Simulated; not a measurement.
# As4Th2, a composed functional: a self-consistent calculation at fixed positions

Program: an electronic-structure code (development build), plane waves with its own PAW datasets. The cell matches entry 9008345 of the Crystallography Open Database, at 1.008 times its volume per atom.

## Input

Lengths are in Å, energies in eV and positions fractional. Keys for the starting density, mixing and convergence are left out.

```yaml
crystal:
  lattice:
    - [4.09663665, 0.0, 0.0]
    - [0.0, 4.09663665, 0.0]
    - [0.0, 0.0, 8.59732238]
  atoms:
    - { symbol: As, position: [0.0, 0.0, 0.0] }
    - { symbol: As, position: [0.5, 0.5, 0.0] }
    - { symbol: As, position: [0.5, 0.0, 0.64] }
    - { symbol: As, position: [0.0, 0.5, 0.36] }
    - { symbol: Th, position: [0.5, 0.0, 0.28] }
    - { symbol: Th, position: [0.0, 0.5, 0.72] }
kpoints:
  mp_grid: { grid: [5, 5, 2], shift: [0.5, 0.5, 0.5] }
magnetization:
  spin_polarized: false
scf:
  occupations: { method: fermi_dirac }
  lower_state_search: "off"
hamiltonian:
  pseudopotentials: { kind: paw }
  xc: { exchange: rpbe, correlation: lda }
basis:
  ecutwfc: 420
```

## Result

- Free energy: -46317.3687 eV per cell, -7719.5615 eV per atom (its zero depends on the PAW datasets)
- Energy extrapolated to zero smearing: -46317.3316 eV per cell
- Valence electrons: 84
- k-points at the start of the run: 6
- Spin: not polarised

Electrons near each atom are the smooth valence density's integral over a sphere (radii in Å: As 1.40, Th 1.40). The spheres may overlap, only waves up to 11 Å⁻¹ are summed, and the values aren't ionic charges.

| Atom | Electrons |
|---|---|
| As 1 | 14.03 |
| As 2 | 14.03 |
| As 3 | 14.32 |
| As 4 | 14.32 |
| Th 5 | 8.58 |
| Th 6 | 8.58 |

Long-wave Fourier components of the smooth valence density, as its integral over the cell times exp(-iG·r), in electrons:

| h k l | d, Å | Re | Im |
|---|---|---|---|
| 0 0 1 | 8.597 | 6.36 | 0.00 |
| 0 0 2 | 4.299 | 7.28 | 0.00 |
| 0 1 1 | 3.698 | 0.00 | 6.94 |
| 0 1 -1 | 3.698 | 0.00 | -6.94 |
| 1 0 1 | 3.698 | 0.00 | -6.94 |
| 1 0 -1 | 3.698 | 0.00 | 6.94 |
| 0 1 2 | 2.966 | 0.00 | -17.1 |
| 0 1 -2 | 2.966 | 0.00 | 17.1 |
| 1 0 2 | 2.966 | 0.00 | 17.1 |
| 1 0 -2 | 2.966 | 0.00 | -17.1 |
| 1 1 0 | 2.897 | -7.16 | 0.00 |
| 1 -1 0 | 2.897 | -7.16 | 0.00 |
| 0 0 3 | 2.866 | 40.3 | 0.00 |
| 1 1 1 | 2.745 | 32.3 | 0.00 |

This state isn't known to be the ground state.
